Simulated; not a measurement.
# PdHf2, PBE: a self-consistent calculation at fixed positions

Program: an electronic-structure code (development build), plane waves with its own PAW datasets. The cell matches entry 1522586 of the Crystallography Open Database, at 1.011 times its volume per atom.

## Input

Lengths are in Å, energies in eV and positions fractional. Keys for the starting density, mixing and convergence are left out.

```yaml
crystal:
  lattice:
    - [0.0, 3.262936, 0.0]
    - [3.262936, 0.0, 0.0]
    - [1.631468, 1.631468, -5.550805]
  atoms:
    - { symbol: Pd, position: [0.0, 0.0, 0.0] }
    - { symbol: Hf, position: [0.33, 0.33, 0.34] }
    - { symbol: Hf, position: [0.67, 0.67, 0.66] }
kpoints:
  mp_grid: { grid: [6, 6, 3], shift: [0.0, 0.0, 0.0] }
magnetization:
  spin_polarized: false
scf:
  occupations: { method: gaussian, width: 0.2116 }
  lower_state_search: "off"
hamiltonian:
  pseudopotentials: { kind: paw }
  xc: pbe
basis:
  ecutwfc: 420
```

## Result

- Free energy: -38416.8126 eV per cell, -12805.6042 eV per atom (its zero depends on the PAW datasets)
- Energy extrapolated to zero smearing: -38416.7916 eV per cell
- Valence electrons: 70
- k-points at the start of the run: 34
- Spin: not polarised

Electrons near each atom are the smooth valence density's integral over a sphere (radii in Å: Pd 1.40, Hf 1.40). The spheres may overlap, only waves up to 11 Å⁻¹ are summed, and the values aren't ionic charges.

| Atom | Electrons |
|---|---|
| Pd 1 | 17.28 |
| Hf 2 | 24.07 |
| Hf 3 | 24.07 |

Long-wave Fourier components of the smooth valence density, as its integral over the cell times exp(-iG·r), in electrons:

| h k l | d, Å | Re | Im |
|---|---|---|---|
| 0 0 1 | 5.551 | -8.70 | 0.00 |
| 0 1 0 | 3.131 | -5.12 | 0.00 |
| 1 0 0 | 3.131 | -5.12 | 0.00 |
| 0 1 1 | 3.131 | -5.12 | 0.00 |
| 1 0 1 | 3.131 | -5.12 | 0.00 |
| 0 0 2 | 2.775 | -2.99 | 0.00 |
| 0 1 2 | 2.447 | 39.3 | 0.00 |
| 0 1 -1 | 2.447 | 39.3 | 0.00 |
| 1 0 2 | 2.447 | 39.3 | 0.00 |
| 1 0 -1 | 2.447 | 39.3 | 0.00 |
| 1 1 1 | 2.307 | 37.0 | 0.00 |
| 1 -1 0 | 2.307 | 37.0 | 0.00 |
| 1 1 0 | 2.131 | -5.81 | 0.00 |
| 1 1 2 | 2.131 | -5.81 | 0.00 |

This state isn't known to be the ground state.
